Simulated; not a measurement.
# Zn2BeB2, LDA: a self-consistent calculation at fixed positions

Program: an electronic-structure code (development build), plane waves with its own PAW datasets. The cell is a known structure type with other elements put in, at an estimated volume. It was generated, and needn't be a real material.

## Input

Lengths are in Å, energies in eV and positions fractional. Keys for the starting density, mixing and convergence are left out.

```yaml
crystal:
  lattice:
    - [0.0, 3.243318, 0.0]
    - [3.243318, 0.0, 0.0]
    - [1.621659, 1.621659, -4.369699]
  atoms:
    - { symbol: Zn, position: [0.75, 0.25, 0.5] }
    - { symbol: Zn, position: [0.25, 0.75, 0.5] }
    - { symbol: Be, position: [0.0, 0.0, 0.0] }
    - { symbol: B, position: [0.375, 0.375, 0.25] }
    - { symbol: B, position: [0.625, 0.625, 0.75] }
kpoints:
  mp_grid: { grid: [6, 6, 4], shift: [0.5, 0.5, 0.5] }
magnetization:
  spin_polarized: false
scf:
  occupations: { method: gaussian, width: 0.0602 }
  lower_state_search: "off"
hamiltonian:
  pseudopotentials: { kind: paw }
  xc: lda
basis:
  ecutwfc: 420
```

## Result

- Free energy: -6874.3519 eV per cell, -1374.8704 eV per atom (its zero depends on the PAW datasets)
- Energy extrapolated to zero smearing: -6874.3495 eV per cell
- Valence electrons: 32
- k-points at the start of the run: 42
- Spin: not polarised

Electrons near each atom are the smooth valence density's integral over a sphere (radii in Å: Zn 1.40, Be 1.31, B 1.15). The spheres may overlap, only waves up to 11 Å⁻¹ are summed, and the values aren't ionic charges.

| Atom | Electrons |
|---|---|
| Zn 1 | 12.95 |
| Zn 2 | 12.95 |
| Be 3 | 1.49 |
| B 4 | 3.15 |
| B 5 | 3.15 |

Long-wave Fourier components of the smooth valence density, as its integral over the cell times exp(-iG·r), in electrons:

| h k l | d, Å | Re | Im |
|---|---|---|---|
| 0 0 1 | 4.370 | -18.9 | 0.00 |
| 0 1 0 | 3.041 | -1.60 | 0.00 |
| 0 1 1 | 3.041 | -1.60 | 0.00 |
| 1 0 0 | 3.041 | -1.60 | 0.00 |
| 1 0 1 | 3.041 | -1.60 | 0.00 |
| 1 1 1 | 2.293 | -12.5 | 0.00 |
| 1 -1 0 | 2.293 | -12.5 | 0.00 |
| 0 0 2 | 2.185 | 12.3 | 0.00 |
| 0 1 2 | 2.167 | 1.06 | 0.00 |
| 0 1 -1 | 2.167 | 1.06 | 0.00 |
| 1 0 2 | 2.167 | 1.06 | 0.00 |
| 1 0 -1 | 2.167 | 1.06 | 0.00 |
| 1 1 0 | 2.031 | 12.7 | 0.00 |
| 1 1 2 | 2.031 | 12.7 | 0.00 |

This state isn't known to be the ground state.
